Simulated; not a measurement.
# NaBa2ReO6, r2SCAN: a self-consistent calculation at fixed positions

Program: an electronic-structure code (development build), plane waves with its own PAW datasets. The cell matches entry 1530581 of the Crystallography Open Database, at 1.013 times its volume per atom.

## Input

Lengths are in Å, energies in eV and positions fractional. Keys for the starting density, mixing and convergence are left out.

```yaml
crystal:
  lattice:
    - [0.0, 4.156872, 4.156872]
    - [4.156872, 0.0, 4.156872]
    - [4.156872, 4.156872, 0.0]
  atoms:
    - { symbol: Na, position: [0.5, 0.5, 0.5] }
    - { symbol: Ba, position: [0.25, 0.25, 0.25] }
    - { symbol: Ba, position: [0.75, 0.75, 0.75] }
    - { symbol: Re, position: [0.0, 0.0, 0.0] }
    - { symbol: O, position: [0.776, 0.224, 0.224] }
    - { symbol: O, position: [0.224, 0.776, 0.224] }
    - { symbol: O, position: [0.224, 0.776, 0.776] }
    - { symbol: O, position: [0.776, 0.224, 0.776] }
    - { symbol: O, position: [0.224, 0.224, 0.776] }
    - { symbol: O, position: [0.776, 0.776, 0.224] }
kpoints:
  mp_grid: { grid: [4, 4, 4], shift: [0.0, 0.0, 0.0] }
magnetization:
  spin_polarized: false
scf:
  occupations: { method: fermi_dirac, width: 0.0731 }
  lower_state_search: "off"
hamiltonian:
  pseudopotentials: { kind: paw }
  xc: r2scan
basis:
  ecutwfc: 500
```

## Result

- Free energy: -27719.6943 eV per cell, -2771.9694 eV per atom (its zero depends on the PAW datasets)
- Energy extrapolated to zero smearing: -27719.6943 eV per cell
- Valence electrons: 80
- k-points at the start of the run: 8
- Spin: not polarised

Electrons near each atom are the smooth valence density's integral over a sphere (radii in Å: Na 1.40, Ba 1.40, Re 1.40, O 0.95). The spheres may overlap, only waves up to 11 Å⁻¹ are summed, and the values aren't ionic charges.

| Atom | Electrons |
|---|---|
| Na 1 | 8.60 |
| Ba 2 | 7.33 |
| Ba 3 | 7.33 |
| Re 4 | 15.24 |
| O 5 | 5.77 |
| O 6 | 5.77 |
| O 7 | 5.77 |
| O 8 | 5.77 |
| O 9 | 5.77 |
| O 10 | 5.77 |

Long-wave Fourier components of the smooth valence density, as its integral over the cell times exp(-iG·r), in electrons:

| h k l | d, Å | Re | Im |
|---|---|---|---|
| 0 0 1 | 4.800 | 8.74 | 0.00 |
| 0 1 0 | 4.800 | 8.74 | 0.00 |
| 1 0 0 | 4.800 | 8.74 | 0.00 |
| 1 1 1 | 4.800 | 8.74 | 0.00 |
| 0 1 1 | 4.157 | 18.1 | 0.00 |
| 1 0 1 | 4.157 | 18.1 | 0.00 |
| 1 1 0 | 4.157 | 18.1 | 0.00 |
| 0 1 -1 | 2.939 | 12.9 | 0.00 |
| 1 0 -1 | 2.939 | 12.9 | 0.00 |
| 1 1 2 | 2.939 | 12.9 | 0.00 |
| 1 2 1 | 2.939 | 12.9 | 0.00 |
| 1 -1 0 | 2.939 | 12.9 | 0.00 |
| 2 1 1 | 2.939 | 12.9 | 0.00 |
| 0 1 2 | 2.507 | -0.90 | 0.00 |

This state isn't known to be the ground state.
